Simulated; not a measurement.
# BaCl2, r2SCAN: a self-consistent calculation at fixed positions

Program: an electronic-structure code (development build), plane waves with its own PAW datasets. The system is an isolated atom, molecule or cluster in a periodic box.

## Input

Lengths are in Å, energies in eV and positions fractional. Keys for the starting density, mixing and convergence are left out.

```yaml
crystal:
  lattice:
    - [15.458523, 0.0, 0.0]
    - [0.0, 14.030451, 0.0]
    - [0.0, 0.0, 16.395098]
  atoms:
    - { symbol: Ba, position: [0.499365137, 0.499598305, 0.500765926] }
    - { symbol: Cl, position: [0.615907435, 0.576813051, 0.362151173] }
    - { symbol: Cl, position: [0.384092565, 0.423186949, 0.637848827] }
kpoints:
  mp_grid: { grid: [1, 1, 1], shift: [0.0, 0.0, 0.0] }
magnetization:
  spin_polarized: false
scf:
  occupations: { method: gaussian, width: 0.0885 }
  lower_state_search: "off"
hamiltonian:
  pseudopotentials: { kind: paw }
  xc: r2scan
basis:
  ecutwfc: 500
```

## Result

- Free energy: -8136.4320 eV per cell, -2712.1440 eV per atom (its zero depends on the PAW datasets)
- Energy extrapolated to zero smearing: -8136.4320 eV per cell
- Valence electrons: 24
- k-points at the start of the run: 1
- Spin: not polarised

Electrons near each atom are the smooth valence density's integral over a sphere (radii in Å: Ba 1.40, Cl 1.28). The spheres may overlap, only waves up to 11 Å⁻¹ are summed, and the values aren't ionic charges.

| Atom | Electrons |
|---|---|
| Ba 1 | 7.26 |
| Cl 2 | 6.16 |
| Cl 3 | 6.17 |

Long-wave Fourier components of the smooth valence density, as its integral over the cell times exp(-iG·r), in electrons:

| h k l | d, Å | Re | Im |
|---|---|---|---|
| 0 0 1 | 16.395 | -18.1 | 0.03 |
| 1 0 0 | 15.459 | -19.5 | -0.03 |
| 0 1 0 | 14.030 | -21.4 | -0.02 |
| 1 0 1 | 11.247 | 22.5 | -0.01 |
| 1 0 -1 | 11.247 | 7.80 | 0.06 |
| 0 1 1 | 10.660 | 21.4 | -0.02 |
| 0 1 -1 | 10.660 | 11.3 | 0.05 |
| 1 1 0 | 10.389 | 13.1 | 0.05 |
| 1 -1 0 | 10.389 | 21.9 | 0.01 |
| 1 1 1 | 8.776 | -20.9 | -0.01 |
| 1 1 -1 | 8.776 | -1.00 | -0.08 |
| 1 -1 1 | 8.776 | -19.2 | 0.02 |
| 1 -1 -1 | 8.776 | -14.0 | -0.04 |
| 0 0 2 | 8.197 | 5.50 | -0.07 |

This state isn't known to be the ground state.
